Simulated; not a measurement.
# Th2Ti4O12, PBE +U: a self-consistent calculation at fixed positions

Program: an electronic-structure code (development build), plane waves with its own PAW datasets. The cell matches entry 9006639 of the Crystallography Open Database, at 1.004 times its volume per atom.

## Input

Lengths are in Å, energies in eV and positions fractional. Keys for the starting density, mixing and convergence are left out.

```yaml
crystal:
  lattice:
    - [8.30713022, 1.91384675, -6.16827581]
    - [4.91328136, -1.91384675, 0.0]
    - [1.51943251, 1.91384675, 6.16827581]
  atoms:
    - { symbol: Th, position: [0.0, 0.0, 0.0] }
    - { symbol: Th, position: [0.5, 0.0, 0.5] }
    - { symbol: Ti, position: [0.2144, 0.8236, 0.6092] }
    - { symbol: Ti, position: [0.7144, 0.8236, 0.1092] }
    - { symbol: Ti, position: [0.2856, 0.1764, 0.8908] }
    - { symbol: Ti, position: [0.7856, 0.1764, 0.3908] }
    - { symbol: O, position: [0.3325, 0.98, 0.6475] }
    - { symbol: O, position: [0.8325, 0.98, 0.1475] }
    - { symbol: O, position: [0.1675, 0.02, 0.8525] }
    - { symbol: O, position: [0.6675, 0.02, 0.3525] }
    - { symbol: O, position: [0.2725, 0.66, 0.3875] }
    - { symbol: O, position: [0.7725, 0.66, 0.8875] }
    - { symbol: O, position: [0.2275, 0.34, 0.1125] }
    - { symbol: O, position: [0.7275, 0.34, 0.6125] }
    - { symbol: O, position: [0.4365, 0.283, 0.8465] }
    - { symbol: O, position: [0.9365, 0.283, 0.3465] }
    - { symbol: O, position: [0.0635, 0.717, 0.6535] }
    - { symbol: O, position: [0.5635, 0.717, 0.1535] }
kpoints:
  mp_grid: { grid: [3, 5, 3], shift: [0.5, 0.0, 0.5] }
magnetization:
  spin_polarized: true
scf:
  occupations: { method: cold, width: 0.0388 }
hamiltonian:
  pseudopotentials: { kind: paw }
  xc: pbe
  hubbard: { projectors: atomic, sites: [{ species: Ti, l: d, u_eff: 4.44 }] }
basis:
  ecutwfc: 420
```

## Result

- Free energy: -43285.4259 eV per cell, -2404.7459 eV per atom (its zero depends on the PAW datasets)
- Energy extrapolated to zero smearing: -43285.4259 eV per cell
- Valence electrons: 144
- k-points at the start of the run: 23
- Spin: collinear, with every site's spin moment under 0.01 μB

Electrons near each atom are the smooth valence density's integral over a sphere (radii in Å: Th 1.40, Ti 1.40, O 0.95). The spheres may overlap, only waves up to 11 Å⁻¹ are summed, and the values aren't ionic charges.

| Atom | Electrons |
|---|---|
| Th 1 | 8.63 |
| Th 2 | 8.63 |
| Ti 3 | 12.01 |
| Ti 4 | 12.01 |
| Ti 5 | 12.01 |
| Ti 6 | 12.01 |
| O 7 | 5.79 |
| O 8 | 5.79 |
| O 9 | 5.79 |
| O 10 | 5.79 |
| O 11 | 5.78 |
| O 12 | 5.78 |
| O 13 | 5.78 |
| O 14 | 5.78 |
| O 15 | 5.77 |
| O 16 | 5.77 |
| O 17 | 5.77 |
| O 18 | 5.77 |

Long-wave Fourier components of the smooth valence density, as its integral over the cell times exp(-iG·r), in electrons:

| h k l | d, Å | Re | Im |
|---|---|---|---|
| 1 0 -1 | 6.168 | -25.8 | 0.00 |
| 2 1 0 | 4.771 | 18.8 | 0.00 |
| 1 1 1 | 4.305 | -16.1 | 0.00 |
| 1 0 1 | 3.498 | 29.1 | 0.00 |
| 0 1 0 | 3.498 | 29.1 | 0.00 |
| 3 1 -1 | 3.401 | 35.7 | 0.00 |
| 2 0 0 | 3.336 | -33.2 | 0.00 |
| 1 1 -1 | 3.336 | -33.2 | 0.00 |
| 2 0 -2 | 3.084 | 12.8 | 0.00 |
| 0 1 2 | 2.929 | 32.8 | 0.00 |
| 0 0 2 | 2.815 | 3.97 | 0.00 |
| 1 -1 -1 | 2.815 | 3.97 | 0.00 |
| 3 0 -1 | 2.577 | -9.97 | 0.00 |
| 2 1 -2 | 2.577 | -9.97 | 0.00 |

This state isn't known to be the ground state.
